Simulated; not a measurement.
# Cs2Br5ClAu2, PBE: a self-consistent calculation at fixed positions

Program: an electronic-structure code (development build), plane waves with its own PAW datasets. The cell is a crystal's, with a point defect. It was generated, and needn't be a real material.

## Input

Lengths are in Å, energies in eV and positions fractional. Keys for the starting density, mixing and convergence are left out.

```yaml
crystal:
  lattice:
    - [-3.71715, 3.641657, 5.18544]
    - [3.754155, -3.595335, 5.17876]
    - [3.682109, 3.560294, -5.152224]
  atoms:
    - { symbol: Cs, position: [0.755658, 0.245995, 0.496217] }
    - { symbol: Cs, position: [0.247038, 0.73898, 0.491029] }
    - { symbol: Br, position: [0.283203, 0.276269, 0.541282] }
    - { symbol: Br, position: [0.257238, 0.737849, 0.997457] }
    - { symbol: Cl, position: [0.744506, 0.741789, 0.493742] }
    - { symbol: Br, position: [0.744055, 0.260084, 0.010992] }
    - { symbol: Au, position: [0.491285, 0.491651, 0.00026] }
    - { symbol: Br, position: [0.202161, 0.197383, 0.997468] }
    - { symbol: Br, position: [0.79227, 0.808914, 0.997701] }
    - { symbol: Au, position: [0.007713, 0.999712, 0.99984] }
kpoints:
  mp_grid: { grid: [3, 3, 4], shift: [0.0, 0.0, 0.0] }
magnetization:
  spin_polarized: true
scf:
  occupations: { method: tetrahedron }
hamiltonian:
  pseudopotentials: { kind: paw }
  xc: pbe
total_charge: 2
basis:
  ecutwfc: 420
```

## Result

- Free energy: -52652.5573 eV per cell, -5265.2557 eV per atom (its zero depends on the PAW datasets)
- Valence electrons: 96
- k-points at the start of the run: 19
- Spin: collinear
- Total spin moment of the cell: about -0.4 μB

Electrons near each atom are the smooth valence density's integral over a sphere (radii in Å: Cs 1.40, Br 1.40, Cl 1.28, Au 1.40). The spheres may overlap, only waves up to 11 Å⁻¹ are summed, and the values aren't ionic charges. The spin moments are the program's own, from other spheres that don't overlap.

| Atom | Electrons | Spin moment, μB |
|---|---|---|
| Cs 1 | 6.66 | 0.00 |
| Cs 2 | 6.66 | 0.00 |
| Br 3 | 6.08 | -0.01 |
| Br 4 | 6.04 | -0.01 |
| Cl 5 | 6.11 | -0.01 |
| Br 6 | 6.00 | -0.02 |
| Au 7 | 17.77 | 0.00 |
| Br 8 | 6.62 | -0.06 |
| Br 9 | 6.45 | -0.08 |
| Au 10 | 18.50 | -0.04 |

Long-wave Fourier components of the smooth valence density, as its integral over the cell times exp(-iG·r), in electrons:

| h k l | d, Å | Re | Im |
|---|---|---|---|
| 0 1 0 | 6.062 | 1.51 | -0.52 |
| 1 0 -1 | 6.021 | 1.67 | -2.09 |
| 1 0 0 | 5.939 | 1.60 | -1.19 |
| 0 1 -1 | 5.889 | 3.08 | -1.37 |
| 1 -1 0 | 5.198 | 30.2 | 0.09 |
| 1 1 -1 | 5.182 | 32.1 | 1.09 |
| 0 0 1 | 5.148 | 29.4 | 0.51 |
| 1 -1 -1 | 3.718 | 27.4 | -2.00 |
| 1 1 0 | 3.673 | 28.7 | 2.21 |
| 2 0 -1 | 3.673 | 29.2 | -1.04 |
| 0 2 -1 | 3.667 | 29.8 | 1.94 |
| 1 1 -2 | 3.631 | 28.2 | 0.49 |
| 1 -1 1 | 3.601 | 26.8 | 0.92 |
| 1 -2 0 | 3.161 | 3.09 | -0.53 |

This state isn't known to be the ground state.
